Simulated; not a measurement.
# EuF2, PBE: a self-consistent calculation at fixed positions

Program: an electronic-structure code (development build), plane waves with its own PAW datasets. The cell is strained, with displaced atoms. It was generated, and needn't be a real material.

## Input

Lengths are in Å, energies in eV and positions fractional. Keys for the starting density, mixing and convergence are left out.

```yaml
crystal:
  lattice:
    - [-0.015329, 2.955616, 2.861564]
    - [2.691793, 0.013139, 2.833096]
    - [2.708951, 2.944306, -0.004019]
  atoms:
    - { symbol: Eu, position: [0.89053, 0.13449, 0.071324] }
    - { symbol: F, position: [0.265974, 0.273122, 0.232583] }
    - { symbol: F, position: [0.769738, 0.732715, 0.793349] }
kpoints:
  mp_grid: { grid: [6, 6, 6], shift: [0.0, 0.0, 0.0] }
magnetization:
  spin_polarized: true
scf:
  occupations: { method: gaussian, width: 0.2506 }
hamiltonian:
  pseudopotentials: { kind: paw }
  xc: pbe
basis:
  ecutwfc: 420
```

## Result

- Free energy: -10387.5546 eV per cell, -3462.5182 eV per atom (its zero depends on the PAW datasets)
- Energy extrapolated to zero smearing: -10387.5449 eV per cell
- Valence electrons: 31
- k-points at the start of the run: 112
- Spin: collinear
- Total spin moment of the cell: about 7.0 μB

Electrons near each atom are the smooth valence density's integral over a sphere (radii in Å: Eu 1.40, F 0.96). The spheres may overlap, only waves up to 11 Å⁻¹ are summed, and the values aren't ionic charges. The spin moments are the program's own, from other spheres that don't overlap.

| Atom | Electrons | Spin moment, μB |
|---|---|---|
| Eu 1 | 15.21 | 6.29 |
| F 2 | 6.77 | 0.00 |
| F 3 | 6.80 | 0.00 |

Long-wave Fourier components of the smooth valence density, as its integral over the cell times exp(-iG·r), in electrons:

| h k l | d, Å | Re | Im |
|---|---|---|---|
| 1 0 0 | 3.287 | 8.36 | 6.70 |
| 0 0 1 | 3.271 | 11.7 | -4.79 |
| 1 1 1 | 3.262 | 7.84 | -5.81 |
| 0 1 0 | 3.244 | 5.54 | -7.80 |
| 1 0 1 | 2.943 | -1.11 | 4.32 |
| 1 1 0 | 2.849 | -1.31 | -0.06 |
| 0 1 1 | 2.708 | -7.83 | -7.61 |
| 2 1 1 | 2.056 | 14.1 | -2.11 |
| 0 1 -1 | 2.038 | 13.5 | -1.88 |
| 1 1 2 | 1.994 | 10.4 | -7.49 |
| 1 -1 0 | 1.992 | 8.14 | 5.25 |
| 1 0 -1 | 1.974 | 10.3 | 5.15 |
| 1 2 1 | 1.951 | 8.31 | -7.53 |
| 2 0 1 | 1.761 | 1.52 | 4.25 |

This state isn't known to be the ground state.
